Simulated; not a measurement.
# MgCl2F2H4, r2SCAN: a self-consistent calculation at fixed positions

Program: an electronic-structure code (development build), plane waves with its own PAW datasets. The cell is a known structure type with other elements put in, then strained and with its atoms displaced. It was generated, and needn't be a real material.

## Input

Lengths are in Å, energies in eV and positions fractional. Keys for the starting density, mixing and convergence are left out.

```yaml
crystal:
  lattice:
    - [3.880165, 4.294452, -0.135171]
    - [3.948157, -4.353211, 0.024925]
    - [0.655845, 0.06297, -3.801769]
  atoms:
    - { symbol: Mg, position: [0.990132, 0.010972, 0.00167] }
    - { symbol: Cl, position: [0.239248, 0.261079, 0.424134] }
    - { symbol: Cl, position: [0.753914, 0.742899, 0.544087] }
    - { symbol: F, position: [0.248471, 0.761622, 0.004365] }
    - { symbol: F, position: [0.773574, 0.255254, 0.991092] }
    - { symbol: H, position: [0.398005, 0.776046, 0.844539] }
    - { symbol: H, position: [0.229497, 0.621423, 0.140297] }
    - { symbol: H, position: [0.623819, 0.241152, 0.14161] }
    - { symbol: H, position: [0.77882, 0.390232, 0.845166] }
kpoints:
  mp_grid: { grid: [3, 3, 5], shift: [0.0, 0.0, 0.5] }
magnetization:
  spin_polarized: false
scf:
  occupations: { method: fermi_dirac }
  lower_state_search: "off"
hamiltonian:
  pseudopotentials: { kind: paw }
  xc: r2scan
basis:
  ecutwfc: 500
```

## Result

- Free energy: -5772.4563 eV per cell, -641.3840 eV per atom (its zero depends on the PAW datasets)
- Energy extrapolated to zero smearing: -5772.4103 eV per cell
- Valence electrons: 42
- k-points at the start of the run: 23
- Spin: not polarised

Electrons near each atom are the smooth valence density's integral over a sphere (radii in Å: Mg 1.40, Cl 1.28, F 0.96, H 0.66). The spheres may overlap, only waves up to 11 Å⁻¹ are summed, and the values aren't ionic charges.

| Atom | Electrons |
|---|---|
| Mg 1 | 8.93 |
| Cl 2 | 6.20 |
| Cl 3 | 6.20 |
| F 4 | 6.99 |
| F 5 | 7.01 |
| H 6 | 0.97 |
| H 7 | 1.15 |
| H 8 | 1.02 |
| H 9 | 1.15 |

Long-wave Fourier components of the smooth valence density, as its integral over the cell times exp(-iG·r), in electrons:

| h k l | d, Å | Re | Im |
|---|---|---|---|
| 0 1 0 | 5.809 | 7.28 | -0.58 |
| 1 0 0 | 5.686 | 9.18 | 0.56 |
| 1 -1 0 | 4.321 | 4.01 | 1.58 |
| 1 1 0 | 3.847 | 11.3 | -1.67 |
| 0 0 1 | 3.790 | 12.2 | -0.72 |
| 1 0 1 | 3.417 | 3.74 | -0.07 |
| 0 1 1 | 3.355 | 4.75 | -0.82 |
| 0 1 -1 | 3.020 | 9.64 | -0.71 |
| 1 1 1 | 2.990 | 25.9 | -0.64 |
| 1 0 -1 | 2.943 | 10.3 | 0.27 |
| 0 2 0 | 2.905 | -11.0 | 0.41 |
| 1 -1 1 | 2.903 | -10.3 | 0.03 |
| 2 0 0 | 2.843 | -10.4 | 2.00 |
| 1 -1 -1 | 2.799 | -10.2 | 1.70 |

This state isn't known to be the ground state.
